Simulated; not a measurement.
# FeO3Ru, r2SCANh: a self-consistent calculation at fixed positions

Program: an electronic-structure code (development build), plane waves with its own PAW datasets. The cell is a known structure type with other elements put in, then strained and with its atoms displaced. It was generated, and needn't be a real material.

## Input

Lengths are in Å, energies in eV and positions fractional. Keys for the starting density, mixing and convergence are left out.

```yaml
crystal:
  lattice:
    - [3.478269, -0.015751, 0.080202]
    - [-0.015751, 3.502701, 0.00351]
    - [0.080202, 0.00351, 3.37557]
  atoms:
    - { symbol: Fe, position: [0.489228, 0.463206, 0.496366], spin: 4.0 }
    - { symbol: O, position: [0.529987, 0.527941, 0.989424], spin: 0.0 }
    - { symbol: O, position: [0.013056, 0.476831, 0.481191], spin: 0.0 }
    - { symbol: O, position: [0.484488, 0.010511, 0.495915], spin: 0.0 }
    - { symbol: Ru, position: [0.02027, 0.005975, 0.991872], spin: 2.0 }
kpoints:
  mp_grid: { grid: [5, 5, 5], shift: [0, 0, 0] }
magnetization:
  spin_polarized: true
scf:
  occupations: { method: fermi_dirac, width: 0.0199 }
hamiltonian:
  pseudopotentials: { kind: paw }
  xc: r2scanh
basis:
  ecutwfc: 500
```

## Result

- Free energy: -12072.5868 eV per cell, -2414.5174 eV per atom (its zero depends on the PAW datasets)
- Energy extrapolated to zero smearing: -12072.5868 eV per cell
- Valence electrons: 50
- k-points at the start of the run: 63
- Spin: collinear
- Total spin moment of the cell: about 6.0 μB

Electrons near each atom are the smooth valence density's integral over a sphere (radii in Å: Fe 1.40, O 0.95, Ru 1.40). The spheres may overlap, only waves up to 11 Å⁻¹ are summed, and the values aren't ionic charges. The spin moments are the program's own, from other spheres that don't overlap.

| Atom | Electrons | Spin moment, μB |
|---|---|---|
| Fe 1 | 19.89 | 1.17 |
| O 2 | 5.98 | 0.29 |
| O 3 | 5.97 | 0.30 |
| O 4 | 6.01 | 0.32 |
| Ru 5 | 14.60 | 3.07 |

Long-wave Fourier components of the smooth valence density, as its integral over the cell times exp(-iG·r), in electrons:

| h k l | d, Å | Re | Im |
|---|---|---|---|
| 0 1 0 | 3.503 | -5.87 | -3.39 |
| 1 0 0 | 3.475 | -6.21 | -2.16 |
| 0 0 1 | 3.373 | -6.25 | -0.11 |
| 1 0 1 | 2.479 | 13.9 | 1.11 |
| 1 -1 0 | 2.478 | 13.9 | -2.15 |
| 1 1 0 | 2.456 | 13.1 | -0.09 |
| 0 1 1 | 2.432 | 13.3 | 4.18 |
| 0 1 -1 | 2.427 | 13.6 | 2.76 |
| 1 0 -1 | 2.366 | 13.4 | 1.07 |
| 1 -1 1 | 2.028 | 6.92 | 1.40 |
| 1 1 1 | 2.019 | 7.04 | -3.59 |
| 1 -1 -1 | 1.968 | 6.37 | -0.11 |
| 1 1 -1 | 1.953 | 6.27 | -4.89 |
| 0 2 0 | 1.751 | 18.4 | 2.42 |

This state isn't known to be the ground state. A hybrid can settle in a wrong state on a partly filled d or f shell, so these values are doubtful.
